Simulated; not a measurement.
# PBO4, a composed functional: a self-consistent calculation at fixed positions

Program: an electronic-structure code (development build), plane waves with its own PAW datasets. The cell is strained, with displaced atoms. It was generated, and needn't be a real material.

## Input

Lengths are in Å, energies in eV and positions fractional. Keys for the starting density, mixing and convergence are left out.

```yaml
crystal:
  lattice:
    - [-0.07327, 4.383406, 0.084538]
    - [4.210728, -0.07327, -0.051961]
    - [2.108552, 2.090279, -3.442264]
  atoms:
    - { symbol: P, position: [0.968386, 0.992807, 0.001995] }
    - { symbol: B, position: [0.782074, 0.252953, 0.460923] }
    - { symbol: O, position: [0.396008, 0.227628, 0.727617] }
    - { symbol: O, position: [0.729892, 0.155965, 0.247072] }
    - { symbol: O, position: [0.878154, 0.949238, 0.772563] }
    - { symbol: O, position: [0.98984, 0.599905, 0.295514] }
kpoints:
  mp_grid: { grid: [5, 5, 5], shift: [0.5, 0.0, 0.0] }
magnetization:
  spin_polarized: false
scf:
  occupations: { method: fermi_dirac, width: 0.0217 }
  lower_state_search: "off"
hamiltonian:
  pseudopotentials: { kind: paw }
  xc: { exchange: rpbe, correlation: vwn5 }
basis:
  ecutwfc: 420
```

## Result

- Free energy: -3244.9263 eV per cell, -540.8210 eV per atom (its zero depends on the PAW datasets)
- Energy extrapolated to zero smearing: -3244.9263 eV per cell
- Valence electrons: 32
- k-points at the start of the run: 63
- Spin: not polarised

Electrons near each atom are the smooth valence density's integral over a sphere (radii in Å: P 1.39, B 1.15, O 0.95). The spheres may overlap, only waves up to 11 Å⁻¹ are summed, and the values aren't ionic charges.

| Atom | Electrons |
|---|---|
| P 1 | 9.68 |
| B 2 | 5.40 |
| O 3 | 5.94 |
| O 4 | 6.12 |
| O 5 | 6.20 |
| O 6 | 6.11 |

Long-wave Fourier components of the smooth valence density, as its integral over the cell times exp(-iG·r), in electrons:

| h k l | d, Å | Re | Im |
|---|---|---|---|
| 1 0 0 | 3.763 | 6.41 | 7.55 |
| 1 0 1 | 3.638 | 6.62 | -4.66 |
| 0 1 1 | 3.631 | 5.59 | 7.98 |
| 0 1 0 | 3.558 | 6.06 | -5.83 |
| 0 0 1 | 3.456 | -0.63 | -0.16 |
| 1 -1 0 | 3.086 | -0.80 | -2.53 |
| 1 1 1 | 2.985 | 0.42 | -1.00 |
| 1 -1 -1 | 2.353 | 1.35 | -10.2 |
| 1 1 0 | 2.269 | 0.07 | 10.1 |
| 1 -1 1 | 2.254 | 3.21 | 12.4 |
| 1 1 2 | 2.249 | 0.62 | -9.60 |
| 2 0 1 | 2.190 | -7.13 | 1.17 |
| 0 2 1 | 2.104 | -5.63 | 1.27 |
| 1 0 -1 | 2.071 | -3.22 | 3.20 |

This state isn't known to be the ground state.
